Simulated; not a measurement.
# Er2Ru2, r2SCAN: a self-consistent calculation at fixed positions

Program: an electronic-structure code (development build), plane waves with its own PAW datasets. The cell is a known structure type with other elements put in, at an estimated volume. It was generated, and needn't be a real material.

## Input

Lengths are in Å, energies in eV and positions fractional. Keys for the starting density, mixing and convergence are left out.

```yaml
crystal:
  lattice:
    - [2.5579488, 5.1158976, 2.5579488]
    - [2.5579488, 0.0, 2.5579488]
    - [-2.5579488, 0.0, 2.5579488]
  atoms:
    - { symbol: Er, position: [0.0, 0.0, 0.0], spin: 3.0 }
    - { symbol: Er, position: [0.5, 0.0, 0.5], spin: 3.0 }
    - { symbol: Ru, position: [0.0, 0.5, 0.5], spin: 2.0 }
    - { symbol: Ru, position: [0.5, 0.5, 0.0], spin: 2.0 }
kpoints:
  mp_grid: { grid: [4, 6, 5], shift: [0.5, 0.0, 0.5] }
magnetization:
  spin_polarized: true
scf:
  occupations: { method: cold, width: 0.0903 }
hamiltonian:
  pseudopotentials: { kind: paw }
  xc: r2scan
basis:
  ecutwfc: 500
```

## Result

- Free energy: -35978.0375 eV per cell, -8994.5094 eV per atom (its zero depends on the PAW datasets)
- Energy extrapolated to zero smearing: -35978.0389 eV per cell
- Valence electrons: 76
- k-points at the start of the run: 60 (the crystal's symmetry wasn't imposed)
- Spin: collinear
- Total spin moment of the cell: about 6.3 μB

Electrons near each atom are the smooth valence density's integral over a sphere (radii in Å: Er 1.40, Ru 1.40). The spheres may overlap, only waves up to 11 Å⁻¹ are summed, and the values aren't ionic charges. The spin moments are the program's own, from other spheres that don't overlap.

| Atom | Electrons | Spin moment, μB |
|---|---|---|
| Er 1 | 20.58 | 2.95 |
| Er 2 | 20.58 | 2.95 |
| Ru 3 | 15.70 | 0.14 |
| Ru 4 | 15.70 | 0.14 |

Long-wave Fourier components of the smooth valence density, as its integral over the cell times exp(-iG·r), in electrons:

| h k l | d, Å | Re | Im |
|---|---|---|---|
| 1 0 1 | 2.954 | 9.27 | 0.00 |
| 1 0 -1 | 2.954 | 9.27 | 0.00 |
| 2 1 0 | 2.954 | 9.27 | 0.00 |
| 0 1 0 | 2.954 | 9.27 | 0.00 |
| 1 1 1 | 2.558 | 42.2 | 0.00 |
| 2 0 0 | 2.558 | 42.2 | 0.00 |
| 1 1 -1 | 2.558 | 42.2 | 0.00 |
| 0 0 2 | 1.809 | 27.4 | 0.00 |
| 1 -1 1 | 1.809 | 27.4 | 0.00 |
| 1 -1 -1 | 1.809 | 27.4 | 0.00 |
| 2 2 0 | 1.809 | 27.4 | 0.00 |
| 3 1 1 | 1.809 | 27.4 | 0.00 |
| 3 1 -1 | 1.809 | 27.4 | 0.00 |
| 0 1 2 | 1.542 | 7.11 | 0.00 |

This state isn't known to be the ground state. An open f shell has many self-consistent states, and a run often ends in a higher one.
